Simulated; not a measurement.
# TlS2Al, LDA: a self-consistent calculation at fixed positions

Program: an electronic-structure code (development build), plane waves with its own PAW datasets. The cell is a known structure type with other elements put in, then strained and with its atoms displaced. It was generated, and needn't be a real material.

## Input

Lengths are in Å, energies in eV and positions fractional. Keys for the starting density, mixing and convergence are left out.

```yaml
crystal:
  lattice:
    - [3.683951, -0.07405, 0.06843]
    - [-1.906105, 3.08217, -0.039183]
    - [-1.722031, 1.040223, 7.768912]
  atoms:
    - { symbol: Tl, position: [0.199808, 0.924384, 0.488889] }
    - { symbol: S, position: [0.276749, 0.526327, 0.140133] }
    - { symbol: Al, position: [0.039365, 0.065259, 0.007981] }
    - { symbol: S, position: [0.641618, 0.419508, 0.837945] }
kpoints:
  mp_grid: { grid: [6, 6, 3], shift: [0.0, 0.5, 0.0] }
magnetization:
  spin_polarized: false
scf:
  occupations: { method: fermi_dirac }
  lower_state_search: "off"
hamiltonian:
  pseudopotentials: { kind: paw }
  xc: lda
basis:
  ecutwfc: 420
```

## Result

- Free energy: -13399.8332 eV per cell, -3349.9583 eV per atom (its zero depends on the PAW datasets)
- Energy extrapolated to zero smearing: -13399.8224 eV per cell
- Valence electrons: 28
- k-points at the start of the run: 54
- Spin: not polarised

Electrons near each atom are the smooth valence density's integral over a sphere (radii in Å: Tl 1.40, S 1.32, Al 1.40). The spheres may overlap, only waves up to 11 Å⁻¹ are summed, and the values aren't ionic charges.

| Atom | Electrons |
|---|---|
| Tl 1 | 11.14 |
| S 2 | 5.61 |
| Al 3 | 2.85 |
| S 4 | 5.33 |

Long-wave Fourier components of the smooth valence density, as its integral over the cell times exp(-iG·r), in electrons:

| h k l | d, Å | Re | Im |
|---|---|---|---|
| 0 0 1 | 7.801 | -3.01 | -0.47 |
| 0 0 2 | 3.900 | 7.15 | 0.77 |
| 1 -1 -1 | 3.164 | -2.17 | 7.22 |
| 1 -1 0 | 3.120 | -0.06 | -6.89 |
| 1 0 0 | 3.079 | 0.51 | -7.51 |
| 0 1 0 | 3.019 | 1.51 | 2.04 |
| 1 0 -1 | 2.969 | 1.37 | 6.97 |
| 0 1 1 | 2.944 | -6.90 | -4.08 |
| 1 -1 -2 | 2.775 | -6.09 | -5.69 |
| 1 0 1 | 2.769 | -6.31 | 4.25 |
| 0 1 -1 | 2.702 | -8.89 | -3.03 |
| 1 -1 1 | 2.688 | 4.47 | 6.71 |
| 0 0 3 | 2.600 | -9.14 | -2.02 |
| 0 1 2 | 2.549 | 6.83 | 3.94 |

This state isn't known to be the ground state.
